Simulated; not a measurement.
# O10Sr2CsTa3, r2SCAN: a self-consistent calculation at fixed positions

Program: an electronic-structure code (development build), plane waves with its own PAW datasets. The cell matches entry 1526809 of the Crystallography Open Database, at 1.041 times its volume per atom.

## Input

Lengths are in Å, energies in eV and positions fractional. Keys for the starting density, mixing and convergence are left out.

```yaml
crystal:
  lattice:
    - [3.951675, 0.0, 0.0]
    - [0.0, 3.951675, 0.0]
    - [0.0, 0.0, 15.745789]
  atoms:
    - { symbol: O, position: [0.0, 0.5, 0.257] }
    - { symbol: O, position: [0.5, 0.0, 0.257] }
    - { symbol: O, position: [0.0, 0.5, 0.743] }
    - { symbol: O, position: [0.5, 0.0, 0.743] }
    - { symbol: Sr, position: [0.5, 0.5, 0.1442] }
    - { symbol: Sr, position: [0.5, 0.5, 0.8558] }
    - { symbol: O, position: [0.0, 0.0, 0.396] }
    - { symbol: O, position: [0.0, 0.0, 0.604] }
    - { symbol: Cs, position: [0.5, 0.5, 0.5] }
    - { symbol: Ta, position: [0.0, 0.0, 0.2832] }
    - { symbol: Ta, position: [0.0, 0.0, 0.7168] }
    - { symbol: O, position: [0.0, 0.0, 0.128] }
    - { symbol: O, position: [0.0, 0.0, 0.872] }
    - { symbol: O, position: [0.0, 0.5, 0.0] }
    - { symbol: O, position: [0.5, 0.0, 0.0] }
    - { symbol: Ta, position: [0.0, 0.0, 0.0] }
kpoints:
  mp_grid: { grid: [5, 5, 2], shift: [0.0, 0.0, 0.5] }
magnetization:
  spin_polarized: false
scf:
  occupations: { method: fermi_dirac }
  lower_state_search: "off"
hamiltonian:
  pseudopotentials: { kind: paw }
  xc: r2scan
basis:
  ecutwfc: 500
```

## Result

- Free energy: -48339.8947 eV per cell, -3021.2434 eV per atom (its zero depends on the PAW datasets)
- Energy extrapolated to zero smearing: -48339.8947 eV per cell
- Valence electrons: 128
- k-points at the start of the run: 6
- Spin: not polarised

Electrons near each atom are the smooth valence density's integral over a sphere (radii in Å: O 0.95, Sr 1.40, Cs 1.40, Ta 1.40). The spheres may overlap, only waves up to 11 Å⁻¹ are summed, and the values aren't ionic charges.

| Atom | Electrons |
|---|---|
| O 1 | 5.81 |
| O 2 | 5.81 |
| O 3 | 5.81 |
| O 4 | 5.81 |
| Sr 5 | 8.01 |
| Sr 6 | 8.01 |
| O 7 | 5.76 |
| O 8 | 5.76 |
| Cs 9 | 6.68 |
| Ta 10 | 11.91 |
| Ta 11 | 11.91 |
| O 12 | 5.73 |
| O 13 | 5.73 |
| O 14 | 5.84 |
| O 15 | 5.84 |
| Ta 16 | 11.86 |

Long-wave Fourier components of the smooth valence density, as its integral over the cell times exp(-iG·r), in electrons:

| h k l | d, Å | Re | Im |
|---|---|---|---|
| 0 0 1 | 15.746 | 20.3 | 0.00 |
| 0 0 2 | 7.873 | -15.1 | 0.00 |
| 0 0 3 | 5.249 | 11.8 | 0.00 |
| 0 1 0 | 3.952 | 28.9 | 0.00 |
| 1 0 0 | 3.952 | 28.9 | 0.00 |
| 0 0 4 | 3.936 | 24.4 | 0.00 |
| 0 1 1 | 3.833 | 0.82 | 0.00 |
| 0 1 -1 | 3.833 | 0.82 | 0.00 |
| 1 0 1 | 3.833 | 0.82 | 0.00 |
| 1 0 -1 | 3.833 | 0.82 | 0.00 |
| 0 1 2 | 3.532 | -5.27 | 0.00 |
| 0 1 -2 | 3.532 | -5.27 | 0.00 |
| 1 0 2 | 3.532 | -5.27 | 0.00 |
| 1 0 -2 | 3.532 | -5.27 | 0.00 |

This state isn't known to be the ground state.
